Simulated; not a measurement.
# Ca4O6Cl2Hg2, a composed functional: a self-consistent calculation at fixed positions

Program: an electronic-structure code (development build), plane waves with its own PAW datasets. The cell is a known structure type with other elements put in, then strained and with its atoms displaced. It was generated, and needn't be a real material.

## Input

Lengths are in Å, energies in eV and positions fractional. Keys for the starting density, mixing and convergence are left out.

```yaml
crystal:
  lattice:
    - [3.660298, 0.002637, -0.056651]
    - [0.002637, 3.876497, -0.029715]
    - [-0.217318, -0.11399, 14.031991]
  atoms:
    - { symbol: Ca, position: [0.261784, 0.237734, 0.344673] }
    - { symbol: Ca, position: [0.790963, 0.720028, 0.647665] }
    - { symbol: O, position: [0.742245, 0.237026, 0.23178] }
    - { symbol: O, position: [0.241953, 0.802973, 0.225098] }
    - { symbol: O, position: [0.277936, 0.733548, 0.759457] }
    - { symbol: O, position: [0.740901, 0.241682, 0.787317] }
    - { symbol: Cl, position: [0.721899, 0.702257, 0.409554] }
    - { symbol: Cl, position: [0.255046, 0.243382, 0.543566] }
    - { symbol: O, position: [0.780624, 0.7316, 0.076696] }
    - { symbol: O, position: [0.236622, 0.247827, 0.919684] }
    - { symbol: Ca, position: [0.289465, 0.247633, 0.085257] }
    - { symbol: Ca, position: [0.768767, 0.748478, 0.917561] }
    - { symbol: Hg, position: [0.776733, 0.778556, 0.228223] }
    - { symbol: Hg, position: [0.260492, 0.214714, 0.792521] }
kpoints:
  mp_grid: { grid: [5, 5, 2], shift: [0.5, 0.5, 0.0] }
magnetization:
  spin_polarized: false
scf:
  occupations: { method: gaussian, width: 0.1763 }
  lower_state_search: "off"
hamiltonian:
  pseudopotentials: { kind: paw }
  xc:
    exchange: { pbe: { weight: 1.0, kappa: 1.026, mu: 0.196 } }
    correlation: pbe
basis:
  ecutwfc: 420
```

## Result

- Free energy: -40355.3407 eV per cell, -2882.5243 eV per atom (its zero depends on the PAW datasets)
- Energy extrapolated to zero smearing: -40355.3232 eV per cell
- Valence electrons: 130
- k-points at the start of the run: 26
- Spin: not polarised

Electrons near each atom are the smooth valence density's integral over a sphere (radii in Å: Ca 1.40, O 0.95, Cl 1.28, Hg 1.40). The spheres may overlap, only waves up to 11 Å⁻¹ are summed, and the values aren't ionic charges.

| Atom | Electrons |
|---|---|
| Ca 1 | 8.63 |
| Ca 2 | 8.42 |
| O 3 | 5.91 |
| O 4 | 6.05 |
| O 5 | 5.79 |
| O 6 | 5.98 |
| Cl 7 | 6.36 |
| Cl 8 | 6.26 |
| O 9 | 5.65 |
| O 10 | 5.84 |
| Ca 11 | 8.45 |
| Ca 12 | 8.51 |
| Hg 13 | 20.33 |
| Hg 14 | 20.40 |

Long-wave Fourier components of the smooth valence density, as its integral over the cell times exp(-iG·r), in electrons:

| h k l | d, Å | Re | Im |
|---|---|---|---|
| 0 0 1 | 14.026 | 14.9 | -2.69 |
| 0 0 2 | 7.013 | -37.7 | 6.63 |
| 0 0 3 | 4.675 | -14.3 | 3.58 |
| 0 1 0 | 3.876 | 5.20 | -0.50 |
| 0 1 -1 | 3.751 | -15.9 | 0.36 |
| 0 1 1 | 3.721 | 20.8 | -4.02 |
| 1 0 0 | 3.659 | 1.08 | -0.33 |
| 1 0 -1 | 3.568 | -18.4 | 0.86 |
| 1 0 1 | 3.514 | 19.4 | -1.72 |
| 0 0 4 | 3.506 | 13.8 | -6.51 |
| 0 1 -2 | 3.415 | -22.5 | -3.62 |
| 0 1 2 | 3.370 | 8.41 | -1.41 |
| 1 0 -2 | 3.286 | -11.9 | 0.63 |
| 1 0 2 | 3.204 | 10.7 | -3.73 |

This state isn't known to be the ground state.
